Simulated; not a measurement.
# Br6Sn2Na2, PBE: a self-consistent calculation at fixed positions

Program: an electronic-structure code (development build), plane waves with its own PAW datasets. The cell is a known structure type with other elements put in, then strained and with its atoms displaced. It was generated, and needn't be a real material.

## Input

Lengths are in Å, energies in eV and positions fractional. Keys for the starting density, mixing and convergence are left out.

```yaml
crystal:
  lattice:
    - [7.920806, 0.00184, 0.002523]
    - [0.00184, 7.909966, -0.000422]
    - [0.001791, -0.000299, 5.617481]
  atoms:
    - { symbol: Br, position: [0.9865, 0.989559, 0.989354] }
    - { symbol: Br, position: [0.489938, 0.485025, 0.993977] }
    - { symbol: Br, position: [0.742667, 0.286288, 0.489824] }
    - { symbol: Br, position: [0.73068, 0.752942, 0.480732] }
    - { symbol: Br, position: [0.235238, 0.701121, 0.541372] }
    - { symbol: Br, position: [0.269716, 0.241136, 0.49951] }
    - { symbol: Sn, position: [0.024241, 0.996527, 0.533704] }
    - { symbol: Sn, position: [0.518386, 0.529903, 0.504552] }
    - { symbol: Na, position: [0.515288, 0.989938, 0.026759] }
    - { symbol: Na, position: [0.035047, 0.471506, 0.970558] }
kpoints:
  mp_grid: { grid: [3, 3, 3], shift: [0.0, 0.5, 0.0] }
magnetization:
  spin_polarized: false
scf:
  occupations: { method: fermi_dirac }
  lower_state_search: "off"
hamiltonian:
  pseudopotentials: { kind: paw }
  xc: pbe
basis:
  ecutwfc: 420
```

## Result

- Free energy: -31728.6140 eV per cell, -3172.8614 eV per atom (its zero depends on the PAW datasets)
- Energy extrapolated to zero smearing: -31728.6130 eV per cell
- Valence electrons: 88
- k-points at the start of the run: 14
- Spin: not polarised

Electrons near each atom are the smooth valence density's integral over a sphere (radii in Å: Br 1.40, Sn 1.40, Na 1.40). The spheres may overlap, only waves up to 11 Å⁻¹ are summed, and the values aren't ionic charges.

| Atom | Electrons |
|---|---|
| Br 1 | 6.11 |
| Br 2 | 6.09 |
| Br 3 | 6.11 |
| Br 4 | 6.18 |
| Br 5 | 6.13 |
| Br 6 | 6.08 |
| Sn 7 | 12.11 |
| Sn 8 | 12.32 |
| Na 9 | 8.01 |
| Na 10 | 8.02 |

Long-wave Fourier components of the smooth valence density, as its integral over the cell times exp(-iG·r), in electrons:

| h k l | d, Å | Re | Im |
|---|---|---|---|
| 1 0 0 | 7.921 | -1.48 | -1.32 |
| 0 1 0 | 7.910 | -2.55 | 1.27 |
| 0 0 1 | 5.617 | -18.3 | 3.82 |
| 1 1 0 | 5.598 | 17.4 | -1.64 |
| 1 -1 0 | 5.596 | 19.2 | 2.54 |
| 1 0 1 | 4.583 | 3.89 | 4.24 |
| 1 0 -1 | 4.581 | -1.80 | -5.40 |
| 0 1 -1 | 4.580 | 2.99 | -1.97 |
| 0 1 1 | 4.580 | 1.57 | -3.73 |
| 1 1 1 | 3.966 | -24.4 | 9.25 |
| 1 -1 1 | 3.966 | -24.7 | 6.61 |
| 1 1 -1 | 3.965 | -23.8 | 1.47 |
| 1 -1 -1 | 3.963 | -24.2 | 3.89 |
| 2 0 0 | 3.960 | 24.2 | -9.57 |

This state isn't known to be the ground state.
